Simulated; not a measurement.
# Gd2PtGa4Al6, PBE: a self-consistent calculation at fixed positions

Program: an electronic-structure code (development build), plane waves with its own PAW datasets. The cell is a known structure type with other elements put in, then strained and with its atoms displaced. It was generated, and needn't be a real material.

## Input

Lengths are in Å, energies in eV and positions fractional. Keys for the starting density, mixing and convergence are left out.

```yaml
crystal:
  lattice:
    - [4.157607, -0.013259, 0.012808]
    - [-2.090286, 3.625005, -0.040996]
    - [-2.030271, 1.049458, 17.033355]
  atoms:
    - { symbol: Gd, position: [0.428642, 0.559608, 0.315934] }
    - { symbol: Gd, position: [0.545468, 0.404477, 0.682963] }
    - { symbol: Pt, position: [0.005525, 0.058615, 0.9876] }
    - { symbol: Ga, position: [0.119129, 0.883454, 0.408496] }
    - { symbol: Ga, position: [0.859054, 0.186976, 0.602995] }
    - { symbol: Ga, position: [0.76635, 0.300653, 0.197525] }
    - { symbol: Ga, position: [0.213322, 0.701733, 0.784339] }
    - { symbol: Al, position: [0.82022, 0.192055, 0.439126] }
    - { symbol: Al, position: [0.173553, 0.79738, 0.568896] }
    - { symbol: Al, position: [0.715859, 0.289047, 0.051679] }
    - { symbol: Al, position: [0.313289, 0.679541, 0.945284] }
    - { symbol: Al, position: [0.002194, 0.91452, 0.154943] }
    - { symbol: Al, position: [0.95777, 0.088364, 0.84399] }
kpoints:
  mp_grid: { grid: [5, 5, 1], shift: [0.5, 0.5, 0.5] }
magnetization:
  spin_polarized: false
scf:
  occupations: { method: fermi_dirac }
  lower_state_search: "off"
hamiltonian:
  pseudopotentials: { kind: paw }
  xc: pbe
basis:
  ecutwfc: 420
```

## Result

- Free energy: -49533.6566 eV per cell, -3810.2813 eV per atom (its zero depends on the PAW datasets)
- Energy extrapolated to zero smearing: -49532.7929 eV per cell
- Valence electrons: 124
- k-points at the start of the run: 13
- Spin: not polarised

Electrons near each atom are the smooth valence density's integral over a sphere (radii in Å: Gd 1.40, Pt 1.40, Ga 1.40, Al 1.40). The spheres may overlap, only waves up to 11 Å⁻¹ are summed, and the values aren't ionic charges.

| Atom | Electrons |
|---|---|
| Gd 1 | 15.88 |
| Gd 2 | 16.04 |
| Pt 3 | 17.35 |
| Ga 4 | 12.45 |
| Ga 5 | 12.56 |
| Ga 6 | 12.35 |
| Ga 7 | 12.23 |
| Al 8 | 2.20 |
| Al 9 | 2.26 |
| Al 10 | 2.32 |
| Al 11 | 2.36 |
| Al 12 | 2.13 |
| Al 13 | 2.20 |

Long-wave Fourier components of the smooth valence density, as its integral over the cell times exp(-iG·r), in electrons:

| h k l | d, Å | Re | Im |
|---|---|---|---|
| 0 0 1 | 17.049 | -7.41 | 2.68 |
| 0 0 2 | 8.524 | -12.8 | -0.66 |
| 0 0 3 | 5.683 | 30.1 | 0.48 |
| 0 0 4 | 4.262 | 2.32 | 8.93 |
| 0 1 0 | 3.614 | -2.77 | -9.68 |
| 1 -1 -1 | 3.602 | 1.69 | 9.16 |
| 1 -1 0 | 3.586 | 2.83 | 1.57 |
| 1 0 0 | 3.585 | 9.21 | -0.77 |
| 0 1 1 | 3.573 | 10.1 | -2.55 |
| 1 0 -1 | 3.562 | 7.25 | -0.26 |
| 0 1 -1 | 3.499 | 7.78 | -3.18 |
| 1 -1 -2 | 3.465 | 14.9 | -5.43 |
| 1 0 1 | 3.457 | 14.3 | 2.46 |
| 1 -1 1 | 3.424 | 5.43 | 1.92 |

This state isn't known to be the ground state.
